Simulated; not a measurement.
# B2Cs2Br4, HSE06: a self-consistent calculation at fixed positions

Program: an electronic-structure code (development build), plane waves with its own PAW datasets. The cell is a known structure type with other elements put in, at an estimated volume. It was generated, and needn't be a real material.

## Input

Lengths are in Å, energies in eV and positions fractional. Keys for the starting density, mixing and convergence are left out.

```yaml
crystal:
  lattice:
    - [3.832439, 6.303299, 0.0]
    - [3.832439, -6.303299, 0.0]
    - [2.380848, 0.0, -5.60892]
  atoms:
    - { symbol: B, position: [0.9967, 0.0033, 0.75] }
    - { symbol: B, position: [0.0033, 0.9967, 0.25] }
    - { symbol: Cs, position: [0.3547, 0.6453, 0.75] }
    - { symbol: Cs, position: [0.6453, 0.3547, 0.25] }
    - { symbol: Br, position: [0.28, 0.08, 0.908] }
    - { symbol: Br, position: [0.92, 0.72, 0.592] }
    - { symbol: Br, position: [0.72, 0.92, 0.092] }
    - { symbol: Br, position: [0.08, 0.28, 0.408] }
kpoints:
  mp_grid: { grid: [2, 2, 2], shift: [0, 0, 0] }
magnetization:
  spin_polarized: false
scf:
  occupations: { method: fermi_dirac, width: 0.0148 }
hamiltonian:
  pseudopotentials: { kind: paw }
  xc: hse06
basis:
  ecutwfc: 420
```

## Result

The hybrid ran on the mesh above. Its free energy and density were then corrected to a 3×3×3 mesh, by adding the change that a PBE run showed between the two meshes.

- Free energy: -22802.9705 eV per cell, -2850.3713 eV per atom (its zero depends on the PAW datasets)
- Valence electrons: 52
- k-points at the start of the run: 6
- Spin: not polarised

Electrons near each atom are the smooth valence density's integral over a sphere (radii in Å: B 1.15, Cs 1.40, Br 1.40). The spheres may overlap, only waves up to 11 Å⁻¹ are summed, and the values aren't ionic charges.

| Atom | Electrons |
|---|---|
| B 1 | 2.30 |
| B 2 | 2.30 |
| Cs 3 | 6.68 |
| Cs 4 | 6.68 |
| Br 5 | 6.14 |
| Br 6 | 6.14 |
| Br 7 | 6.14 |
| Br 8 | 6.14 |

Long-wave Fourier components of the smooth valence density, as its integral over the cell times exp(-iG·r), in electrons:

| h k l | d, Å | Re | Im |
|---|---|---|---|
| 1 -1 0 | 6.303 | 8.60 | 0.00 |
| 0 1 0 | 6.157 | 4.62 | 0.00 |
| 1 0 0 | 6.157 | 4.62 | 0.00 |
| 0 1 1 | 5.102 | -2.61 | 0.00 |
| 1 0 1 | 5.102 | 2.61 | 0.00 |
| 1 -1 1 | 4.190 | -0.22 | 0.00 |
| 1 -1 -1 | 4.190 | 0.22 | 0.00 |
| 1 -2 0 | 3.610 | 8.70 | 0.00 |
| 2 -1 0 | 3.610 | 8.70 | 0.00 |
| 0 1 -1 | 3.583 | 15.2 | 0.00 |
| 1 0 -1 | 3.583 | -15.2 | 0.00 |
| 1 1 0 | 3.528 | 1.50 | 0.00 |
| 1 -2 -1 | 3.357 | 4.17 | 0.00 |
| 2 -1 1 | 3.357 | -4.17 | 0.00 |

This state isn't known to be the ground state.
